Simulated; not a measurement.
# RhLi2O2, r2SCAN0: a self-consistent calculation at fixed positions

Program: an electronic-structure code (development build), plane waves with its own PAW datasets. The cell is a known structure type with other elements put in, then strained and with its atoms displaced. It was generated, and needn't be a real material.

## Input

Lengths are in Å, energies in eV and positions fractional. Keys for the starting density, mixing and convergence are left out.

```yaml
crystal:
  lattice:
    - [0.01336, 2.950228, 0.008834]
    - [3.71857, 0.016796, 0.018424]
    - [1.842925, 1.469624, -4.634636]
  atoms:
    - { symbol: Rh, position: [0.020186, 0.004096, 0.032253], spin: 1.0 }
    - { symbol: Li, position: [0.292656, 0.238129, 0.474972] }
    - { symbol: Li, position: [0.736103, 0.681219, 0.548884] }
    - { symbol: O, position: [0.685522, 0.126744, 0.712352] }
    - { symbol: O, position: [0.388564, 0.838917, 0.30607] }
kpoints:
  mp_grid: { grid: [6, 5, 4], shift: [0, 0, 0] }
magnetization:
  spin_polarized: true
scf:
  occupations: { method: fermi_dirac }
hamiltonian:
  pseudopotentials: { kind: paw }
  xc: r2scan0
basis:
  ecutwfc: 500
```

## Result

- Free energy: -7962.2642 eV per cell, -1592.4528 eV per atom (its zero depends on the PAW datasets)
- Energy extrapolated to zero smearing: -7962.2642 eV per cell
- Valence electrons: 35
- k-points at the start of the run: 62
- Spin: collinear
- Total spin moment of the cell: about 1.0 μB

Electrons near each atom are the smooth valence density's integral over a sphere (radii in Å: Rh 1.40, Li 1.40, O 0.95). The spheres may overlap, only waves up to 11 Å⁻¹ are summed, and the values aren't ionic charges. The spin moments are the program's own, from other spheres that don't overlap.

| Atom | Electrons | Spin moment, μB |
|---|---|---|
| Rh 1 | 16.51 | 0.65 |
| Li 2 | 4.18 | 0.00 |
| Li 3 | 4.21 | 0.00 |
| O 4 | 5.78 | 0.04 |
| O 5 | 5.85 | 0.07 |

Long-wave Fourier components of the smooth valence density, as its integral over the cell times exp(-iG·r), in electrons:

| h k l | d, Å | Re | Im |
|---|---|---|---|
| 0 0 1 | 4.648 | 5.76 | -2.20 |
| 0 1 0 | 3.464 | 17.0 | 0.15 |
| 0 1 1 | 3.441 | 16.7 | -2.37 |
| 1 0 0 | 2.817 | 4.41 | -0.02 |
| 1 0 1 | 2.807 | 4.51 | -1.82 |
| 0 1 -1 | 2.392 | 2.58 | 0.77 |
| 0 1 2 | 2.369 | 1.34 | -3.35 |
| 0 0 2 | 2.324 | 4.56 | -3.07 |
| 1 1 1 | 2.321 | 3.76 | -1.24 |
| 1 -1 0 | 2.301 | 4.39 | 0.51 |
| 1 0 -1 | 2.143 | 14.9 | -0.55 |
| 1 0 2 | 2.130 | 13.3 | -6.25 |
| 1 1 0 | 2.086 | 5.86 | -1.78 |
| 1 1 2 | 2.068 | 4.94 | -4.30 |

This state isn't known to be the ground state.
